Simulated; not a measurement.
# Pd5I2Al, r2SCAN with spin-orbit coupling: a self-consistent calculation at fixed positions

Program: an electronic-structure code (development build), plane waves with its own PAW datasets. The cell matches entry 1527794 of the Crystallography Open Database, at 0.977 times its volume per atom.

## Input

Lengths are in Å, energies in eV and positions fractional. Keys for the starting density, mixing and convergence are left out.

```yaml
crystal:
  lattice:
    - [0.0, 4.020464, 0.0]
    - [4.020464, 0.0, 0.0]
    - [2.010232, 2.010232, -9.703387]
  atoms:
    - { symbol: Pd, position: [0.0, 0.0, 0.0], spin: 1, spin_axis: [0.19881, 0.19881, -0.95966] }
    - { symbol: I, position: [0.18277, 0.18277, 0.63446] }
    - { symbol: I, position: [0.81723, 0.81723, 0.36554] }
    - { symbol: Pd, position: [0.58894, 0.08894, 0.82212], spin: 1, spin_axis: [0.19881, 0.19881, -0.95966] }
    - { symbol: Pd, position: [0.08894, 0.58894, 0.82212], spin: 1, spin_axis: [0.19881, 0.19881, -0.95966] }
    - { symbol: Pd, position: [0.41106, 0.91106, 0.17788], spin: 1, spin_axis: [0.19881, 0.19881, -0.95966] }
    - { symbol: Pd, position: [0.91106, 0.41106, 0.17788], spin: 1, spin_axis: [0.19881, 0.19881, -0.95966] }
    - { symbol: Al, position: [0.5, 0.5, 0.0] }
kpoints:
  mp_grid: { grid: [5, 5, 2], shift: [0.0, 0.0, 0.5] }
magnetization:
  noncollinear: true
  spin_orbit: true
scf:
  occupations: { method: gaussian, width: 0.2819 }
hamiltonian:
  pseudopotentials: { kind: paw_fr }
  xc: r2scan
basis:
  ecutwfc: 500
```

## Result

- Free energy: -50468.1346 eV per cell, -6308.5168 eV per atom (its zero depends on the PAW datasets)
- Energy extrapolated to zero smearing: -50468.0914 eV per cell
- Valence electrons: 127
- k-points at the start of the run: 15
- Spin: spinor wavefunctions, with every site's spin moment under 0.01 μB

Electrons near each atom are the smooth valence density's integral over a sphere (radii in Å: Pd 1.40, I 1.40, Al 1.40). The spheres may overlap, only waves up to 11 Å⁻¹ are summed, and the values aren't ionic charges.

| Atom | Electrons |
|---|---|
| Pd 1 | 17.56 |
| I 2 | 15.17 |
| I 3 | 15.17 |
| Pd 4 | 17.48 |
| Pd 5 | 17.48 |
| Pd 6 | 17.48 |
| Pd 7 | 17.48 |
| Al 8 | 2.26 |

Long-wave Fourier components of the smooth valence density, as its integral over the cell times exp(-iG·r), in electrons:

| h k l | d, Å | Re | Im |
|---|---|---|---|
| 0 0 1 | 9.703 | 28.6 | 0.00 |
| 0 0 2 | 4.852 | -23.7 | 0.00 |
| 0 1 0 | 3.937 | 22.7 | 0.00 |
| 0 1 1 | 3.937 | 22.7 | 0.00 |
| 1 0 0 | 3.937 | 22.7 | 0.00 |
| 1 0 1 | 3.937 | 22.7 | 0.00 |
| 0 1 2 | 3.415 | -9.24 | 0.00 |
| 0 1 -1 | 3.415 | -9.25 | 0.00 |
| 1 0 2 | 3.415 | -9.24 | 0.00 |
| 1 0 -1 | 3.415 | -9.25 | 0.00 |
| 0 0 3 | 3.235 | -17.7 | 0.00 |
| 1 1 1 | 2.843 | -14.0 | 0.00 |
| 1 -1 0 | 2.843 | -14.0 | 0.00 |
| 0 1 3 | 2.792 | 26.9 | 0.00 |

This state isn't known to be the ground state.
